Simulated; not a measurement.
# Tl4Pr2, a composed functional: a self-consistent calculation at fixed positions

Program: an electronic-structure code (development build), plane waves with its own PAW datasets. The cell is a known structure type with other elements put in, at an estimated volume. It was generated, and needn't be a real material.

## Input

Lengths are in Å, energies in eV and positions fractional. Keys for the starting density, mixing and convergence are left out.

```yaml
crystal:
  lattice:
    - [2.560611, 4.435106, 0.0]
    - [-2.560611, 4.435106, 0.0]
    - [0.0, 0.0, 8.293474]
  atoms:
    - { symbol: Tl, position: [0.3333, 0.3334, 0.452] }
    - { symbol: Tl, position: [0.6666, 0.6667, 0.952] }
    - { symbol: Tl, position: [0.3333, 0.3334, 0.048] }
    - { symbol: Tl, position: [0.6667, 0.6667, 0.548] }
    - { symbol: Pr, position: [0.0, 0.0, 0.25] }
    - { symbol: Pr, position: [0.0, 0.0, 0.75] }
kpoints:
  mp_grid: { grid: [4, 4, 2], shift: [0.0, 0.0, 0.5] }
magnetization:
  spin_polarized: false
scf:
  occupations: { method: cold, width: 0.0263 }
  lower_state_search: "off"
hamiltonian:
  pseudopotentials: { kind: paw }
  xc: { exchange: { rpw86: 0.9, b88: 0.1 }, correlation: pbe }
basis:
  ecutwfc: 420
```

## Result

- Free energy: -60070.3605 eV per cell, -10011.7268 eV per atom (its zero depends on the PAW datasets)
- Energy extrapolated to zero smearing: -60070.3582 eV per cell
- Valence electrons: 78
- k-points at the start of the run: 10
- Spin: not polarised

Electrons near each atom are the smooth valence density's integral over a sphere (radii in Å: Tl 1.40, Pr 1.40). The spheres may overlap, only waves up to 11 Å⁻¹ are summed, and the values aren't ionic charges.

| Atom | Electrons |
|---|---|
| Tl 1 | 11.37 |
| Tl 2 | 11.37 |
| Tl 3 | 11.37 |
| Tl 4 | 11.37 |
| Pr 5 | 10.35 |
| Pr 6 | 10.35 |

Long-wave Fourier components of the smooth valence density, as its integral over the cell times exp(-iG·r), in electrons:

| h k l | d, Å | Re | Im |
|---|---|---|---|
| 0 1 0 | 4.435 | -2.19 | 0.01 |
| 1 0 0 | 4.435 | -2.19 | 0.00 |
| 1 1 0 | 4.435 | -2.19 | 0.00 |
| 0 0 2 | 4.147 | 14.2 | 0.00 |
| 0 1 1 | 3.911 | -9.07 | 0.00 |
| 0 1 -1 | 3.911 | 9.07 | 0.00 |
| 1 0 1 | 3.911 | -9.07 | 0.00 |
| 1 0 -1 | 3.911 | 9.06 | 0.00 |
| 1 1 1 | 3.911 | 9.07 | 0.00 |
| 1 1 -1 | 3.911 | -9.06 | 0.00 |
| 0 1 2 | 3.029 | -22.7 | 0.00 |
| 0 1 -2 | 3.029 | -22.7 | 0.00 |
| 1 0 2 | 3.029 | -22.7 | 0.00 |
| 1 0 -2 | 3.029 | -22.7 | 0.00 |

A later search on this cell and these settings reached a state 2.7 meV per atom lower, so the state above isn't the ground state.
